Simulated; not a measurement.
# Al4Fe2W4, a composed functional: a self-consistent calculation at fixed positions

Program: an electronic-structure code (development build), plane waves with its own PAW datasets. The cell is a known structure type with other elements put in, at an estimated volume. It was generated, and needn't be a real material.

## Input

Lengths are in Å, energies in eV and positions fractional. Keys for the starting density, mixing and convergence are left out.

```yaml
crystal:
  lattice:
    - [6.227437, 0.0, 0.0]
    - [0.0, 6.227437, 0.0]
    - [0.0, 0.0, 3.46066]
  atoms:
    - { symbol: Al, position: [0.394, 0.894, 0.0] }
    - { symbol: Al, position: [0.106, 0.394, 0.0] }
    - { symbol: Al, position: [0.606, 0.106, 0.0] }
    - { symbol: Al, position: [0.894, 0.606, 0.0] }
    - { symbol: Fe, position: [0.0, 0.0, 0.0] }
    - { symbol: Fe, position: [0.5, 0.5, 0.0] }
    - { symbol: W, position: [0.183, 0.683, 0.5] }
    - { symbol: W, position: [0.317, 0.183, 0.5] }
    - { symbol: W, position: [0.817, 0.317, 0.5] }
    - { symbol: W, position: [0.683, 0.817, 0.5] }
kpoints:
  mp_grid: { grid: [3, 3, 5], shift: [0.5, 0.5, 0.0] }
magnetization:
  spin_polarized: false
scf:
  occupations: { method: fermi_dirac }
  lower_state_search: "off"
hamiltonian:
  pseudopotentials: { kind: paw }
  xc: { exchange: { rpw86: 0.17, pbe: 0.83 }, correlation: pbe }
basis:
  ecutwfc: 420
```

## Result

- Free energy: -52707.9207 eV per cell, -5270.7921 eV per atom (its zero depends on the PAW datasets)
- Energy extrapolated to zero smearing: -52707.7131 eV per cell
- Valence electrons: 100
- k-points at the start of the run: 9
- Spin: not polarised

Electrons near each atom are the smooth valence density's integral over a sphere (radii in Å: Al 1.40, Fe 1.40, W 1.40). The spheres may overlap, only waves up to 11 Å⁻¹ are summed, and the values aren't ionic charges.

| Atom | Electrons |
|---|---|
| Al 1 | 3.49 |
| Al 2 | 3.49 |
| Al 3 | 3.49 |
| Al 4 | 3.49 |
| Fe 5 | 15.86 |
| Fe 6 | 15.86 |
| W 7 | 12.58 |
| W 8 | 12.58 |
| W 9 | 12.58 |
| W 10 | 12.58 |

Long-wave Fourier components of the smooth valence density, as its integral over the cell times exp(-iG·r), in electrons:

| h k l | d, Å | Re | Im |
|---|---|---|---|
| 1 1 0 | 4.404 | 16.6 | 0.00 |
| 1 -1 0 | 4.404 | 16.6 | 0.00 |
| 0 0 1 | 3.461 | -5.52 | 0.00 |
| 0 2 0 | 3.114 | 3.85 | 0.00 |
| 2 0 0 | 3.114 | 3.85 | 0.00 |
| 1 2 0 | 2.785 | -17.3 | 0.00 |
| 1 -2 0 | 2.785 | 17.3 | 0.00 |
| 2 1 0 | 2.785 | 17.3 | 0.00 |
| 2 -1 0 | 2.785 | -17.3 | 0.00 |
| 1 1 1 | 2.721 | 24.9 | 0.00 |
| 1 1 -1 | 2.721 | 24.9 | 0.00 |
| 1 -1 1 | 2.721 | 24.9 | 0.00 |
| 1 -1 -1 | 2.721 | 24.9 | 0.00 |
| 0 2 1 | 2.315 | 32.6 | 0.00 |

This state isn't known to be the ground state.
